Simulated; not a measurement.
# Ga8Be6Sr2, a composed functional: a self-consistent calculation at fixed positions

Program: an electronic-structure code (development build), plane waves with its own PAW datasets. The cell is a known structure type with other elements put in, at an estimated volume. It was generated, and needn't be a real material.

## Input

Lengths are in Å, energies in eV and positions fractional. Keys for the starting density, mixing and convergence are left out.

```yaml
crystal:
  lattice:
    - [5.163166, 0.0, 0.0]
    - [-2.581583, 4.471434, 0.0]
    - [0.0, 0.0, 10.031782]
  atoms:
    - { symbol: Ga, position: [0.66667, 0.33333, 0.25] }
    - { symbol: Ga, position: [0.33333, 0.66667, 0.75] }
    - { symbol: Be, position: [0.0, 0.0, 0.0] }
    - { symbol: Be, position: [0.0, 0.0, 0.5] }
    - { symbol: Ga, position: [0.66629, 0.0, 0.0] }
    - { symbol: Ga, position: [0.33371, 0.33371, 0.5] }
    - { symbol: Ga, position: [0.0, 0.66629, 0.0] }
    - { symbol: Ga, position: [0.66629, 0.0, 0.5] }
    - { symbol: Ga, position: [0.33371, 0.33371, 0.0] }
    - { symbol: Ga, position: [0.0, 0.66629, 0.5] }
    - { symbol: Sr, position: [0.33333, 0.66667, 0.25] }
    - { symbol: Sr, position: [0.66667, 0.33333, 0.75] }
    - { symbol: Be, position: [0.33333, 0.66667, 0.57075] }
    - { symbol: Be, position: [0.33334, 0.66667, 0.92925] }
    - { symbol: Be, position: [0.66667, 0.33333, 0.07075] }
    - { symbol: Be, position: [0.66667, 0.33334, 0.42925] }
kpoints:
  mp_grid: { grid: [4, 4, 2], shift: [0.0, 0.0, 0.0] }
magnetization:
  spin_polarized: false
scf:
  occupations: { method: gaussian, width: 0.261 }
  lower_state_search: "off"
hamiltonian:
  pseudopotentials: { kind: paw }
  xc:
    exchange: { pbe: { weight: 1.0, kappa: 1.093, mu: 0.2442 } }
    correlation: pbesol
basis:
  ecutwfc: 420
```

## Result

- Free energy: -38102.6594 eV per cell, -2381.4162 eV per atom (its zero depends on the PAW datasets)
- Energy extrapolated to zero smearing: -38102.5672 eV per cell
- Valence electrons: 136
- k-points at the start of the run: 8
- Spin: not polarised

Electrons near each atom are the smooth valence density's integral over a sphere (radii in Å: Ga 1.40, Be 1.31, Sr 1.40). The spheres may overlap, only waves up to 11 Å⁻¹ are summed, and the values aren't ionic charges.

| Atom | Electrons |
|---|---|
| Ga 1 | 12.67 |
| Ga 2 | 12.67 |
| Be 3 | 4.09 |
| Be 4 | 4.09 |
| Ga 5 | 12.93 |
| Ga 6 | 12.93 |
| Ga 7 | 12.93 |
| Ga 8 | 12.93 |
| Ga 9 | 12.93 |
| Ga 10 | 12.93 |
| Sr 11 | 8.22 |
| Sr 12 | 8.22 |
| Be 13 | 3.88 |
| Be 14 | 3.88 |
| Be 15 | 3.88 |
| Be 16 | 3.88 |

Long-wave Fourier components of the smooth valence density, as its integral over the cell times exp(-iG·r), in electrons:

| h k l | d, Å | Re | Im |
|---|---|---|---|
| 0 0 2 | 5.016 | 36.9 | 0.00 |
| 0 1 0 | 4.471 | -17.7 | 0.00 |
| 1 0 0 | 4.471 | -17.7 | 0.00 |
| 1 -1 0 | 4.471 | -17.7 | 0.00 |
| 0 1 1 | 4.084 | -9.18 | 0.00 |
| 0 1 -1 | 4.084 | 9.18 | 0.00 |
| 1 0 1 | 4.084 | 9.18 | 0.00 |
| 1 0 -1 | 4.084 | -9.18 | 0.00 |
| 1 -1 1 | 4.084 | -9.18 | 0.00 |
| 1 -1 -1 | 4.084 | 9.18 | 0.00 |
| 0 1 2 | 3.338 | 15.4 | 0.00 |
| 0 1 -2 | 3.338 | 15.4 | 0.00 |
| 1 0 2 | 3.338 | 15.4 | 0.00 |
| 1 0 -2 | 3.338 | 15.4 | 0.00 |

This state isn't known to be the ground state.
